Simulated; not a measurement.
# SrTe, a composed functional: a self-consistent calculation at fixed positions

Program: an electronic-structure code (development build), plane waves with its own PAW datasets. The cell is a known structure type with other elements put in, then strained and with its atoms displaced. It was generated, and needn't be a real material.

## Input

Lengths are in Å, energies in eV and positions fractional. Keys for the starting density, mixing and convergence are left out.

```yaml
crystal:
  lattice:
    - [-0.110921, 3.352373, 3.264788]
    - [3.241938, -0.041465, 3.195332]
    - [3.236862, 3.277841, -0.036388]
  atoms:
    - { symbol: Sr, position: [0.000804, 0.989824, 0.00965] }
    - { symbol: Te, position: [0.490128, 0.499138, 0.51472] }
kpoints:
  mp_grid: { grid: [5, 5, 5], shift: [0.5, 0.0, 0.0] }
magnetization:
  spin_polarized: false
scf:
  occupations: { method: fermi_dirac }
  lower_state_search: "off"
hamiltonian:
  pseudopotentials: { kind: paw }
  xc: { exchange: { rpw86: 0.65, b88: 0.35 }, correlation: vwn5 }
basis:
  ecutwfc: 420
```

## Result

- Free energy: -10701.2576 eV per cell, -5350.6288 eV per atom (its zero depends on the PAW datasets)
- Energy extrapolated to zero smearing: -10701.2576 eV per cell
- Valence electrons: 26
- k-points at the start of the run: 63
- Spin: not polarised

Electrons near each atom are the smooth valence density's integral over a sphere (radii in Å: Sr 1.40, Te 1.40). The spheres may overlap, only waves up to 11 Å⁻¹ are summed, and the values aren't ionic charges.

| Atom | Electrons |
|---|---|
| Sr 1 | 8.04 |
| Te 2 | 14.33 |

Long-wave Fourier components of the smooth valence density, as its integral over the cell times exp(-iG·r), in electrons:

| h k l | d, Å | Re | Im |
|---|---|---|---|
| 1 0 0 | 3.900 | -5.58 | -0.75 |
| 0 1 0 | 3.790 | -5.53 | 0.32 |
| 0 0 1 | 3.786 | -5.48 | 0.70 |
| 1 1 1 | 3.729 | -5.46 | 0.27 |
| 1 0 1 | 3.334 | 15.6 | -0.66 |
| 0 1 1 | 3.292 | 15.4 | -0.88 |
| 1 1 0 | 3.247 | 15.2 | 0.98 |
| 1 -1 0 | 2.384 | 10.7 | 0.19 |
| 1 0 -1 | 2.350 | 10.4 | 1.30 |
| 2 1 1 | 2.337 | 10.5 | 0.25 |
| 0 1 -1 | 2.316 | 10.3 | 1.10 |
| 1 1 2 | 2.303 | 10.2 | -1.03 |
| 1 2 1 | 2.276 | 10.1 | 0.05 |
| 2 0 1 | 2.034 | -3.58 | -0.37 |

This state isn't known to be the ground state.
